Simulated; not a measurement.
# Se4HgSnIn, BLYP: a self-consistent calculation at fixed positions

Program: an electronic-structure code (development build), plane waves with its own PAW datasets. The cell is a crystal's, with a point defect. It was generated, and needn't be a real material.

## Input

Lengths are in Å, energies in eV and positions fractional. Keys for the starting density, mixing and convergence are left out.

```yaml
crystal:
  lattice:
    - [-0.00184, 5.748936, 0.000969]
    - [5.772833, -0.00184, 0.006183]
    - [2.879167, 2.872556, -5.875878]
  atoms:
    - { symbol: Se, position: [0.371469, 0.417138, 0.716382] }
    - { symbol: Se, position: [0.588277, 0.08216, 0.272073] }
    - { symbol: Se, position: [0.919706, 0.866603, 0.712268] }
    - { symbol: Se, position: [0.140057, 0.632996, 0.256995] }
    - { symbol: Hg, position: [0.99219, 0.988403, 0.001046] }
    - { symbol: Sn, position: [0.744064, 0.261235, 0.49246] }
    - { symbol: In, position: [0.48864, 0.496196, 0.00029] }
kpoints:
  mp_grid: { grid: [4, 4, 3], shift: [0.5, 0.5, 0.0] }
magnetization:
  spin_polarized: false
scf:
  occupations: { method: fermi_dirac }
  lower_state_search: "off"
hamiltonian:
  pseudopotentials: { kind: paw }
  xc: blyp
basis:
  ecutwfc: 420
```

## Result

- Free energy: -47417.3685 eV per cell, -6773.9098 eV per atom (its zero depends on the PAW datasets)
- Energy extrapolated to zero smearing: -47417.3403 eV per cell
- Valence electrons: 111
- k-points at the start of the run: 24
- Spin: not polarised

Electrons near each atom are the smooth valence density's integral over a sphere (radii in Å: Se 1.40, Hg 1.40, Sn 1.40, In 1.40). The spheres may overlap, only waves up to 11 Å⁻¹ are summed, and the values aren't ionic charges.

| Atom | Electrons |
|---|---|
| Se 1 | 15.09 |
| Se 2 | 15.06 |
| Se 3 | 15.02 |
| Se 4 | 15.15 |
| Hg 5 | 18.68 |
| Sn 6 | 12.34 |
| In 7 | 11.53 |

Long-wave Fourier components of the smooth valence density, as its integral over the cell times exp(-iG·r), in electrons:

| h k l | d, Å | Re | Im |
|---|---|---|---|
| 0 0 1 | 5.879 | 7.63 | -1.23 |
| 0 1 0 | 5.186 | 5.54 | -3.33 |
| 0 1 1 | 5.178 | 5.87 | 6.16 |
| 1 0 0 | 5.165 | 5.55 | 4.54 |
| 1 0 1 | 5.164 | 7.53 | -5.86 |
| 1 -1 0 | 4.075 | 13.3 | -0.50 |
| 1 1 1 | 4.072 | 13.2 | 4.87 |
| 1 -1 1 | 3.351 | 29.2 | 46.3 |
| 1 1 0 | 3.350 | 32.1 | 46.6 |
| 1 -1 -1 | 3.347 | 26.4 | -44.1 |
| 1 1 2 | 3.345 | 35.3 | -42.7 |
| 0 1 -1 | 3.246 | 5.30 | 13.4 |
| 0 1 2 | 3.240 | 8.13 | -10.7 |
| 1 0 -1 | 3.239 | 5.67 | -12.7 |

This state isn't known to be the ground state.
